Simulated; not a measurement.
# NO3, CAM-B3LYP: a self-consistent calculation at fixed positions

Program: an electronic-structure code (development build), plane waves with its own PAW datasets. The system is an isolated atom, molecule or cluster in a periodic box.

## Input

Lengths are in Å, energies in eV and positions fractional. Keys for the starting density, mixing and convergence are left out.

```yaml
crystal:
  lattice:
    - [12.651111, 0.0, 0.0]
    - [0.0, 12.651111, 0.0]
    - [0.0, 0.0, 12.651111]
  atoms:
    - { symbol: "N", position: [0.5, 0.5, 0.5] }
    - { symbol: O, position: [0.597780592, 0.5, 0.5] }
    - { symbol: O, position: [0.451109704, 0.584680476, 0.5] }
    - { symbol: O, position: [0.451109704, 0.415319524, 0.5] }
kpoints:
  mp_grid: { grid: [1, 1, 1], shift: [0, 0, 0] }
magnetization:
  spin_polarized: false
scf:
  occupations: { method: fermi_dirac, width: 0.0298 }
hamiltonian:
  pseudopotentials: { kind: paw }
  xc: cam_b3lyp
basis:
  ecutwfc: 420
```

## Result

- Free energy: -2081.3606 eV per cell, -520.3401 eV per atom (its zero depends on the PAW datasets)
- Valence electrons: 23
- k-points at the start of the run: 1
- Spin: not polarised

Electrons near each atom are the smooth valence density's integral over a sphere (radii in Å: N 1.02, O 0.95). The spheres may overlap, only waves up to 11 Å⁻¹ are summed, and the values aren't ionic charges.

| Atom | Electrons |
|---|---|
| N 1 | 6.87 |
| O 2 | 5.88 |
| O 3 | 5.88 |
| O 4 | 5.88 |

Long-wave Fourier components of the smooth valence density, as its integral over the cell times exp(-iG·r), in electrons:

| h k l | d, Å | Re | Im |
|---|---|---|---|
| 0 0 1 | 12.651 | -22.5 | 0.00 |
| 0 1 0 | 12.651 | -20.8 | 0.00 |
| 1 0 0 | 12.651 | -20.8 | -0.17 |
| 0 1 1 | 8.946 | 20.3 | 0.00 |
| 0 1 -1 | 8.946 | 20.3 | 0.00 |
| 1 0 1 | 8.946 | 20.3 | 0.17 |
| 1 0 -1 | 8.946 | 20.3 | 0.17 |
| 1 1 0 | 8.946 | 18.8 | -0.32 |
| 1 -1 0 | 8.946 | 18.8 | -0.32 |
| 1 1 1 | 7.304 | -18.4 | 0.32 |
| 1 1 -1 | 7.304 | -18.4 | 0.32 |
| 1 -1 1 | 7.304 | -18.4 | 0.32 |
| 1 -1 -1 | 7.304 | -18.4 | 0.32 |
| 0 0 2 | 6.326 | 21.1 | 0.00 |

This state isn't known to be the ground state.
